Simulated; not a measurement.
# Yb2Zn2Sn2, PBE: a self-consistent calculation at fixed positions

Program: an electronic-structure code (development build), plane waves with its own PAW datasets. The cell is disordered. It was generated, and needn't be a real material.

## Input

Lengths are in Å, energies in eV and positions fractional. Keys for the starting density, mixing and convergence are left out.

```yaml
crystal:
  lattice:
    - [5.877945, 0.247404, -0.05868]
    - [-0.163049, 5.156427, -0.286966]
    - [-0.593903, 0.472383, 4.942895]
  atoms:
    - { symbol: Yb, position: [0.282382, 0.615307, 0.075332] }
    - { symbol: Yb, position: [0.495956, 0.967286, 0.592358] }
    - { symbol: Zn, position: [0.706413, 0.466439, 0.685286] }
    - { symbol: Zn, position: [0.973383, 0.875992, 0.414808] }
    - { symbol: Sn, position: [0.109599, 0.351014, 0.562584] }
    - { symbol: Sn, position: [0.731372, 0.292155, 0.188625] }
kpoints:
  mp_grid: { grid: [3, 4, 4], shift: [0.5, 0.0, 0.0] }
magnetization:
  spin_polarized: false
scf:
  occupations: { method: fermi_dirac }
  lower_state_search: "off"
hamiltonian:
  pseudopotentials: { kind: paw }
  xc: pbe
basis:
  ecutwfc: 420
```

## Result

- Free energy: -46276.1092 eV per cell, -7712.6849 eV per atom (its zero depends on the PAW datasets)
- Energy extrapolated to zero smearing: -46276.0157 eV per cell
- Valence electrons: 100
- k-points at the start of the run: 26
- Spin: not polarised

Electrons near each atom are the smooth valence density's integral over a sphere (radii in Å: Yb 1.40, Zn 1.40, Sn 1.40). The spheres may overlap, only waves up to 11 Å⁻¹ are summed, and the values aren't ionic charges.

| Atom | Electrons |
|---|---|
| Yb 1 | 22.07 |
| Yb 2 | 22.12 |
| Zn 3 | 11.41 |
| Zn 4 | 11.26 |
| Sn 5 | 12.46 |
| Sn 6 | 12.40 |

Long-wave Fourier components of the smooth valence density, as its integral over the cell times exp(-iG·r), in electrons:

| h k l | d, Å | Re | Im |
|---|---|---|---|
| 1 0 0 | 5.837 | -10.1 | -4.94 |
| 0 1 0 | 5.162 | -7.78 | 2.85 |
| 0 0 1 | 4.957 | -18.1 | 0.03 |
| 1 0 -1 | 4.036 | 1.90 | 0.39 |
| 1 1 0 | 3.899 | 6.97 | 2.41 |
| 1 -1 0 | 3.835 | -27.5 | 10.6 |
| 0 1 1 | 3.658 | -21.9 | 10.7 |
| 1 0 1 | 3.565 | -6.28 | -22.4 |
| 0 1 -1 | 3.498 | -27.4 | 1.93 |
| 1 -1 -1 | 3.219 | -7.48 | 10.1 |
| 1 1 -1 | 3.141 | 13.5 | 35.6 |
| 1 1 1 | 2.993 | 46.2 | -13.8 |
| 2 0 0 | 2.918 | -4.25 | -4.16 |
| 1 -1 1 | 2.877 | 1.18 | 7.99 |

This state isn't known to be the ground state.
